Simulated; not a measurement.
# S4SnCdCu2, LDA: a self-consistent calculation at fixed positions

Program: an electronic-structure code (development build), plane waves with its own PAW datasets. The cell is a known structure type with other elements put in, then strained and with its atoms displaced. It was generated, and needn't be a real material.

## Input

Lengths are in Å, energies in eV and positions fractional. Keys for the starting density, mixing and convergence are left out.

```yaml
crystal:
  lattice:
    - [0.010444, 5.612863, -0.012796]
    - [5.58869, 0.010444, 0.12848]
    - [2.673989, 2.82416, -5.544011]
  atoms:
    - { symbol: S, position: [0.402285, 0.372102, 0.734633] }
    - { symbol: S, position: [0.601888, 0.124914, 0.276223] }
    - { symbol: S, position: [0.856396, 0.877492, 0.737855] }
    - { symbol: S, position: [0.120042, 0.594312, 0.26064] }
    - { symbol: Sn, position: [0.506007, 0.524948, 0.992257] }
    - { symbol: Cd, position: [0.996234, 0.995871, 0.986248] }
    - { symbol: Cu, position: [0.744305, 0.229398, 0.495728] }
    - { symbol: Cu, position: [0.231934, 0.762915, 0.495158] }
kpoints:
  mp_grid: { grid: [4, 4, 3], shift: [0.0, 0.5, 0.5] }
magnetization:
  spin_polarized: false
scf:
  occupations: { method: fermi_dirac }
  lower_state_search: "off"
hamiltonian:
  pseudopotentials: { kind: paw }
  xc: lda
basis:
  ecutwfc: 420
```

## Result

- Free energy: -30589.5489 eV per cell, -3823.6936 eV per atom (its zero depends on the PAW datasets)
- Energy extrapolated to zero smearing: -30589.5462 eV per cell
- Valence electrons: 96
- k-points at the start of the run: 24
- Spin: not polarised

Electrons near each atom are the smooth valence density's integral over a sphere (radii in Å: S 1.32, Sn 1.40, Cd 1.40, Cu 1.40). The spheres may overlap, only waves up to 11 Å⁻¹ are summed, and the values aren't ionic charges.

| Atom | Electrons |
|---|---|
| S 1 | 5.30 |
| S 2 | 5.35 |
| S 3 | 5.49 |
| S 4 | 5.39 |
| Sn 5 | 12.44 |
| Cd 6 | 18.77 |
| Cu 7 | 18.75 |
| Cu 8 | 18.44 |

Long-wave Fourier components of the smooth valence density, as its integral over the cell times exp(-iG·r), in electrons:

| h k l | d, Å | Re | Im |
|---|---|---|---|
| 0 0 1 | 5.597 | -7.80 | 1.08 |
| 0 1 0 | 5.090 | 9.23 | 1.45 |
| 1 0 1 | 5.027 | 3.64 | 0.75 |
| 1 0 0 | 5.008 | 6.03 | 1.42 |
| 0 1 1 | 4.909 | 1.67 | 3.93 |
| 1 1 1 | 3.966 | -6.81 | -3.34 |
| 1 -1 0 | 3.951 | -6.61 | -0.63 |
| 1 -1 1 | 3.283 | 52.9 | 16.9 |
| 1 1 0 | 3.281 | 51.8 | 13.9 |
| 1 1 2 | 3.193 | 52.1 | -4.49 |
| 1 -1 -1 | 3.175 | 51.8 | -11.2 |
| 0 1 -1 | 3.170 | 2.68 | 0.72 |
| 1 0 2 | 3.114 | 6.80 | 1.80 |
| 1 0 -1 | 3.101 | 5.57 | 0.03 |

This state isn't known to be the ground state.
